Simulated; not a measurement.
# Fe6O4Na2, a composed functional: a self-consistent calculation at fixed positions

Program: an electronic-structure code (development build), plane waves with its own PAW datasets. The cell is a known structure type with other elements put in, at an estimated volume. It was generated, and needn't be a real material.

## Input

Lengths are in Å, energies in eV and positions fractional. Keys for the starting density, mixing and convergence are left out.

```yaml
crystal:
  lattice:
    - [0.0, 0.0, 5.307577]
    - [5.568575, 0.0, 0.0]
    - [2.784287, 4.635042, -2.653789]
  atoms:
    - { symbol: Fe, position: [0.5, 0.0, 0.5] }
    - { symbol: Fe, position: [0.0, 0.0, 0.5] }
    - { symbol: Fe, position: [0.0, 0.5, 0.5] }
    - { symbol: Fe, position: [0.5, 0.5, 0.5] }
    - { symbol: O, position: [0.0945, 0.2323, 0.189] }
    - { symbol: O, position: [0.9055, 0.7677, 0.811] }
    - { symbol: O, position: [0.4055, 0.4213, 0.811] }
    - { symbol: O, position: [0.5945, 0.5787, 0.189] }
    - { symbol: Fe, position: [0.0, 0.0, 0.0] }
    - { symbol: Fe, position: [0.5, 0.0, 0.0] }
    - { symbol: Na, position: [0.25, 0.5, 0.0] }
    - { symbol: Na, position: [0.75, 0.5, 0.0] }
kpoints:
  mp_grid: { grid: [4, 4, 4], shift: [0.0, 0.0, 0.0] }
magnetization:
  spin_polarized: false
scf:
  occupations: { method: tetrahedron }
  lower_state_search: "off"
hamiltonian:
  pseudopotentials: { kind: paw }
  xc: { exchange: { slater: 0.2, rpbe: 0.8 }, correlation: pbe }
basis:
  ecutwfc: 420
```

## Result

- Free energy: -32009.9694 eV per cell, -2667.4974 eV per atom (its zero depends on the PAW datasets)
- Valence electrons: 138
- k-points at the start of the run: 18
- Spin: not polarised

Electrons near each atom are the smooth valence density's integral over a sphere (radii in Å: Fe 1.40, O 0.95, Na 1.40). The spheres may overlap, only waves up to 11 Å⁻¹ are summed, and the values aren't ionic charges.

| Atom | Electrons |
|---|---|
| Fe 1 | 15.62 |
| Fe 2 | 15.62 |
| Fe 3 | 15.62 |
| Fe 4 | 15.62 |
| O 5 | 5.70 |
| O 6 | 5.70 |
| O 7 | 5.70 |
| O 8 | 5.70 |
| Fe 9 | 15.55 |
| Fe 10 | 15.55 |
| Na 11 | 10.35 |
| Na 12 | 10.35 |

Long-wave Fourier components of the smooth valence density, as its integral over the cell times exp(-iG·r), in electrons:

| h k l | d, Å | Re | Im |
|---|---|---|---|
| 0 1 0 | 4.774 | 3.66 | 0.00 |
| 0 1 1 | 4.774 | 3.66 | 0.00 |
| 0 0 1 | 4.635 | -3.83 | 0.00 |
| 1 1 1 | 2.958 | -14.2 | 0.00 |
| 1 1 -1 | 2.958 | 14.2 | 0.00 |
| 1 -1 0 | 2.958 | 14.2 | 0.00 |
| 1 -1 -2 | 2.958 | -14.2 | 0.00 |
| 0 2 1 | 2.784 | -18.1 | 0.00 |
| 0 1 -1 | 2.702 | 10.1 | 0.00 |
| 0 1 2 | 2.702 | 10.1 | 0.00 |
| 2 0 -1 | 2.654 | -17.6 | 0.00 |
| 0 2 0 | 2.387 | 67.5 | 0.00 |
| 0 2 2 | 2.387 | 67.5 | 0.00 |
| 1 -2 -1 | 2.383 | -6.84 | 0.00 |

This state isn't known to be the ground state.
